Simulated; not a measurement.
# N4V2Fe2, a composed functional: a self-consistent calculation at fixed positions

Program: an electronic-structure code (development build), plane waves with its own PAW datasets. The cell is a known structure type with other elements put in, at an estimated volume. It was generated, and needn't be a real material.

## Input

Lengths are in Å, energies in eV and positions fractional. Keys for the starting density, mixing and convergence are left out.

```yaml
crystal:
  lattice:
    - [4.790289, 0.0, 0.0]
    - [-0.586566, 4.742966, 0.0]
    - [0.0, 0.0, 2.884552]
  atoms:
    - { symbol: "N", position: [0.0, 0.0, 0.0] }
    - { symbol: V, position: [0.274, 0.231, 0.5] }
    - { symbol: V, position: [0.726, 0.769, 0.5] }
    - { symbol: "N", position: [0.5, 0.0, 0.0] }
    - { symbol: "N", position: [0.0, 0.5, 0.5] }
    - { symbol: "N", position: [0.5, 0.5, 0.0] }
    - { symbol: Fe, position: [0.2, 0.736, 0.0] }
    - { symbol: Fe, position: [0.8, 0.264, 0.0] }
kpoints:
  mp_grid: { grid: [3, 3, 4], shift: [0, 0, 0] }
magnetization:
  spin_polarized: false
scf:
  occupations: { method: fermi_dirac }
hamiltonian:
  pseudopotentials: { kind: paw }
  xc:
    exchange: pbe
    correlation: pbe
    exx: [{ coeff: 0.179, omega: 0.803 }, { coeff: 0.03 }]
basis:
  ecutwfc: 420
```

## Result

The hybrid ran on the mesh above. Its free energy and density were then corrected to a 4×4×6 mesh, by adding the change that a PBE run showed between the two meshes.

- Free energy: -16317.3373 eV per cell, -2039.6672 eV per atom (its zero depends on the PAW datasets)
- Valence electrons: 78
- k-points at the start of the run: 15
- Spin: not polarised

Electrons near each atom are the smooth valence density's integral over a sphere (radii in Å: N 1.02, V 1.40, Fe 1.40). The spheres may overlap, only waves up to 11 Å⁻¹ are summed, and the values aren't ionic charges.

| Atom | Electrons |
|---|---|
| N 1 | 5.42 |
| V 2 | 12.89 |
| V 3 | 12.89 |
| N 4 | 5.15 |
| N 5 | 5.13 |
| N 6 | 5.05 |
| Fe 7 | 17.74 |
| Fe 8 | 17.74 |

Long-wave Fourier components of the smooth valence density, as its integral over the cell times exp(-iG·r), in electrons:

| h k l | d, Å | Re | Im |
|---|---|---|---|
| 1 0 0 | 4.754 | 5.29 | 0.00 |
| 0 1 0 | 4.743 | 0.10 | 0.00 |
| 1 -1 0 | 3.585 | -6.39 | 0.00 |
| 1 1 0 | 3.169 | 4.60 | 0.00 |
| 0 0 1 | 2.885 | 12.8 | 0.00 |
| 1 0 1 | 2.466 | 2.70 | 0.00 |
| 1 0 -1 | 2.466 | 2.70 | 0.00 |
| 0 1 1 | 2.465 | 2.22 | 0.00 |
| 0 1 -1 | 2.465 | 2.22 | 0.00 |
| 2 0 0 | 2.377 | -18.2 | 0.00 |
| 0 2 0 | 2.372 | -21.9 | 0.00 |
| 1 -1 1 | 2.247 | -25.6 | 0.00 |
| 1 -1 -1 | 2.247 | -25.6 | 0.00 |
| 2 -1 0 | 2.238 | -14.9 | 0.00 |

This state isn't known to be the ground state.
